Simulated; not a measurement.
# PtCu3, a composed functional: a self-consistent calculation at fixed positions

Program: an electronic-structure code (development build), plane waves with its own PAW datasets. The cell is strained, with displaced atoms. It was generated, and needn't be a real material.

## Input

Lengths are in Å, energies in eV and positions fractional. Keys for the starting density, mixing and convergence are left out.

```yaml
crystal:
  lattice:
    - [3.509562, 0.01117, -0.046944]
    - [0.01117, 3.589527, -0.087936]
    - [-0.046944, -0.087936, 3.619578]
  atoms:
    - { symbol: Pt, position: [0.010174, 0.01029, 0.038117] }
    - { symbol: Cu, position: [0.052724, 0.483926, 0.450341] }
    - { symbol: Cu, position: [0.509399, 0.000677, 0.520771] }
    - { symbol: Cu, position: [0.536952, 0.546679, 0.003014] }
kpoints:
  mp_grid: { grid: [3, 3, 3], shift: [0, 0, 0] }
magnetization:
  spin_polarized: false
scf:
  occupations: { method: fermi_dirac }
hamiltonian:
  pseudopotentials: { kind: paw }
  xc: { exchange: pbesol, correlation: pbesol, exx: { coeff: 0.271 } }
basis:
  ecutwfc: 420
```

## Result

The hybrid ran on the mesh above. Its free energy and density were then corrected to a 5×5×5 mesh, by adding the change that a PBEsol run showed between the two meshes.

- Free energy: -32221.9724 eV per cell, -8055.4931 eV per atom (its zero depends on the PAW datasets)
- Valence electrons: 75
- k-points at the start of the run: 14
- Spin: not polarised

Electrons near each atom are the smooth valence density's integral over a sphere (radii in Å: Pt 1.40, Cu 1.40). The spheres may overlap, only waves up to 11 Å⁻¹ are summed, and the values aren't ionic charges.

| Atom | Electrons |
|---|---|
| Pt 1 | 17.56 |
| Cu 2 | 19.32 |
| Cu 3 | 19.17 |
| Cu 4 | 19.21 |

Long-wave Fourier components of the smooth valence density, as its integral over the cell times exp(-iG·r), in electrons:

| h k l | d, Å | Re | Im |
|---|---|---|---|
| 0 0 1 | 3.615 | -2.56 | -6.10 |
| 0 1 0 | 3.586 | -2.38 | 2.08 |
| 1 0 0 | 3.509 | -3.62 | -1.36 |
| 0 1 -1 | 2.610 | -4.09 | 0.76 |
| 1 0 -1 | 2.551 | -1.52 | 13.5 |
| 1 1 0 | 2.515 | -5.89 | -3.96 |
| 1 -1 0 | 2.501 | -3.17 | 7.14 |
| 0 1 1 | 2.486 | -5.19 | 8.54 |
| 1 0 1 | 2.486 | -4.65 | -1.60 |
| 1 1 -1 | 2.118 | 39.5 | -10.4 |
| 1 -1 1 | 2.072 | 41.5 | -4.68 |
| 1 -1 -1 | 2.042 | 38.1 | -4.49 |
| 1 1 1 | 2.015 | 38.6 | -9.54 |
| 0 0 2 | 1.808 | 33.7 | 0.61 |

This state isn't known to be the ground state.
